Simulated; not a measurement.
# Fe2Mg4, a composed functional: a self-consistent calculation at fixed positions

Program: an electronic-structure code (development build), plane waves with its own PAW datasets. The cell is a known structure type with other elements put in, at an estimated volume. It was generated, and needn't be a real material.

## Input

Lengths are in Å, energies in eV and positions fractional. Keys for the starting density, mixing and convergence are left out.

```yaml
crystal:
  lattice:
    - [0.0, 3.11010173, 3.11010173]
    - [3.11010173, 0.0, 3.11010173]
    - [3.11010173, 3.11010173, 0.0]
  atoms:
    - { symbol: Fe, position: [0.0, 0.0, 0.0] }
    - { symbol: Fe, position: [0.25, 0.25, 0.25] }
    - { symbol: Mg, position: [0.625, 0.625, 0.625] }
    - { symbol: Mg, position: [0.125, 0.625, 0.625] }
    - { symbol: Mg, position: [0.625, 0.625, 0.125] }
    - { symbol: Mg, position: [0.625, 0.125, 0.625] }
kpoints:
  mp_grid: { grid: [5, 5, 5], shift: [0.0, 0.0, 0.0] }
magnetization:
  spin_polarized: false
scf:
  occupations: { method: methfessel_paxton, width: 0.0125 }
  lower_state_search: "off"
hamiltonian:
  pseudopotentials: { kind: paw }
  xc:
    exchange: { pbe: { weight: 1.0, kappa: 0.844, mu: 0.1345 } }
    correlation: pbe
basis:
  ecutwfc: 420
```

## Result

- Free energy: -16531.4900 eV per cell, -2755.2483 eV per atom (its zero depends on the PAW datasets)
- Energy extrapolated to zero smearing: -16531.4899 eV per cell
- Valence electrons: 72
- k-points at the start of the run: 10
- Spin: not polarised

Electrons near each atom are the smooth valence density's integral over a sphere (radii in Å: Fe 1.40, Mg 1.40). The spheres may overlap, only waves up to 11 Å⁻¹ are summed, and the values aren't ionic charges.

| Atom | Electrons |
|---|---|
| Fe 1 | 16.16 |
| Fe 2 | 16.16 |
| Mg 3 | 10.40 |
| Mg 4 | 10.40 |
| Mg 5 | 10.40 |
| Mg 6 | 10.40 |

Long-wave Fourier components of the smooth valence density, as its integral over the cell times exp(-iG·r), in electrons:

| h k l | d, Å | Re | Im |
|---|---|---|---|
| 0 0 1 | 3.591 | 1.69 | -1.69 |
| 0 1 0 | 3.591 | 1.69 | -1.69 |
| 1 0 0 | 3.591 | 1.69 | -1.69 |
| 1 1 1 | 3.591 | 1.69 | 1.69 |
| 1 2 1 | 2.199 | 18.2 | 0.00 |
| 2 1 1 | 2.199 | 18.2 | 0.00 |
| 0 1 -1 | 2.199 | 18.2 | 0.00 |
| 1 0 -1 | 2.199 | 18.2 | 0.00 |
| 1 1 2 | 2.199 | 18.2 | 0.00 |
| 1 -1 0 | 2.199 | 18.2 | 0.00 |
| 0 1 2 | 1.875 | 15.5 | 15.5 |
| 0 2 1 | 1.875 | 15.5 | 15.5 |
| 1 0 2 | 1.875 | 15.5 | 15.5 |
| 1 1 -1 | 1.875 | 15.5 | -15.5 |

This state isn't known to be the ground state.
